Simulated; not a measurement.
# Tl4Cl4, PBE: a self-consistent calculation at fixed positions

Program: an electronic-structure code (development build), plane waves with its own PAW datasets. The cell is strained, with displaced atoms. It was generated, and needn't be a real material.

## Input

Lengths are in Å, energies in eV and positions fractional. Keys for the starting density, mixing and convergence are left out.

```yaml
crystal:
  lattice:
    - [7.597801, 3.873753, 0.187086]
    - [-0.039473, 7.826453, 0.048683]
    - [0.081373, 0.024341, 3.952038]
  atoms:
    - { symbol: Tl, position: [0.998738, 0.016018, 0.002617] }
    - { symbol: Tl, position: [0.999465, 0.497383, 0.994033] }
    - { symbol: Tl, position: [0.48546, 0.255604, 0.000329] }
    - { symbol: Tl, position: [0.490976, 0.759731, 0.986622] }
    - { symbol: Cl, position: [0.241017, 0.139282, 0.488896] }
    - { symbol: Cl, position: [0.2597, 0.62696, 0.499004] }
    - { symbol: Cl, position: [0.745511, 0.371144, 0.518736] }
    - { symbol: Cl, position: [0.748045, 0.875912, 0.506185] }
kpoints:
  mp_grid: { grid: [3, 3, 5], shift: [0.0, 0.5, 0.5] }
magnetization:
  spin_polarized: false
scf:
  occupations: { method: fermi_dirac, width: 0.0894 }
  lower_state_search: "off"
hamiltonian:
  pseudopotentials: { kind: paw }
  xc: pbe
basis:
  ecutwfc: 420
```

## Result

- Free energy: -50102.3786 eV per cell, -6262.7973 eV per atom (its zero depends on the PAW datasets)
- Energy extrapolated to zero smearing: -50102.3786 eV per cell
- Valence electrons: 80
- k-points at the start of the run: 23
- Spin: not polarised

Electrons near each atom are the smooth valence density's integral over a sphere (radii in Å: Tl 1.40, Cl 1.28). The spheres may overlap, only waves up to 11 Å⁻¹ are summed, and the values aren't ionic charges.

| Atom | Electrons |
|---|---|
| Tl 1 | 11.11 |
| Tl 2 | 11.10 |
| Tl 3 | 11.11 |
| Tl 4 | 11.11 |
| Cl 5 | 6.16 |
| Cl 6 | 6.16 |
| Cl 7 | 6.15 |
| Cl 8 | 6.15 |

Long-wave Fourier components of the smooth valence density, as its integral over the cell times exp(-iG·r), in electrons:

| h k l | d, Å | Re | Im |
|---|---|---|---|
| 1 0 0 | 7.612 | -0.23 | -1.53 |
| 0 1 0 | 6.990 | 0.01 | -1.77 |
| 1 1 0 | 6.930 | -0.36 | -1.23 |
| 1 -1 0 | 4.279 | 0.64 | 1.92 |
| 2 1 0 | 4.237 | 0.02 | -1.25 |
| 0 0 1 | 3.949 | 15.7 | 1.28 |
| 1 2 0 | 3.913 | 15.5 | -1.11 |
| 2 0 0 | 3.806 | 15.3 | 2.36 |
| 1 0 1 | 3.567 | -0.73 | -1.64 |
| 0 2 0 | 3.495 | -1.13 | 0.29 |
| 1 1 1 | 3.477 | -0.04 | -0.89 |
| 2 2 0 | 3.465 | 1.31 | -2.00 |
| 0 1 -1 | 3.450 | 0.96 | 0.10 |
| 1 0 -1 | 3.447 | 1.20 | -0.57 |

This state isn't known to be the ground state.
